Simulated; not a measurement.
# Ti2Ge2Dy2, PBE: a self-consistent calculation at fixed positions

Program: an electronic-structure code (development build), plane waves with its own PAW datasets. The cell is disordered. It was generated, and needn't be a real material.

## Input

Lengths are in Å, energies in eV and positions fractional. Keys for the starting density, mixing and convergence are left out.

```yaml
crystal:
  lattice:
    - [4.904022, 0.211927, -1.936872]
    - [0.184309, 5.531816, -0.726691]
    - [0.179019, 0.744362, 4.758455]
  atoms:
    - { symbol: Ti, position: [0.266972, 0.116285, 0.971332] }
    - { symbol: Ti, position: [0.829706, 0.088956, 0.176531] }
    - { symbol: Ge, position: [0.414237, 0.983431, 0.528371] }
    - { symbol: Ge, position: [0.888196, 0.873437, 0.680453] }
    - { symbol: Dy, position: [0.139769, 0.596211, 0.209375] }
    - { symbol: Dy, position: [0.735134, 0.412089, 0.631817] }
kpoints:
  mp_grid: { grid: [4, 3, 4], shift: [0.0, 0.0, 0.0] }
magnetization:
  spin_polarized: false
scf:
  occupations: { method: fermi_dirac }
  lower_state_search: "off"
hamiltonian:
  pseudopotentials: { kind: paw }
  xc: pbe
basis:
  ecutwfc: 420
```

## Result

- Free energy: -34792.8112 eV per cell, -5798.8019 eV per atom (its zero depends on the PAW datasets)
- Energy extrapolated to zero smearing: -34792.0667 eV per cell
- Valence electrons: 92
- k-points at the start of the run: 26
- Spin: not polarised

Electrons near each atom are the smooth valence density's integral over a sphere (radii in Å: Ti 1.40, Ge 1.40, Dy 1.40). The spheres may overlap, only waves up to 11 Å⁻¹ are summed, and the values aren't ionic charges.

| Atom | Electrons |
|---|---|
| Ti 1 | 10.96 |
| Ti 2 | 10.87 |
| Ge 3 | 13.14 |
| Ge 4 | 13.32 |
| Dy 5 | 18.02 |
| Dy 6 | 18.05 |

Long-wave Fourier components of the smooth valence density, as its integral over the cell times exp(-iG·r), in electrons:

| h k l | d, Å | Re | Im |
|---|---|---|---|
| 0 1 0 | 5.530 | 8.56 | -1.35 |
| 1 0 0 | 4.952 | 11.5 | 4.17 |
| 0 0 1 | 4.553 | -9.65 | 2.29 |
| 1 0 -1 | 4.082 | 29.7 | -7.52 |
| 1 1 0 | 3.962 | 0.78 | 5.75 |
| 0 1 1 | 3.638 | 4.08 | 1.14 |
| 1 -1 0 | 3.466 | -14.3 | -12.7 |
| 0 1 -1 | 3.404 | -2.48 | -10.2 |
| 1 1 -1 | 3.365 | -18.1 | 9.82 |
| 1 -1 -1 | 3.209 | -12.0 | -5.84 |
| 1 0 1 | 2.911 | -7.64 | -19.2 |
| 0 2 0 | 2.765 | 22.0 | -2.28 |
| 1 1 1 | 2.716 | 14.3 | 7.17 |
| 1 2 0 | 2.565 | -28.2 | -5.42 |

This state isn't known to be the ground state.
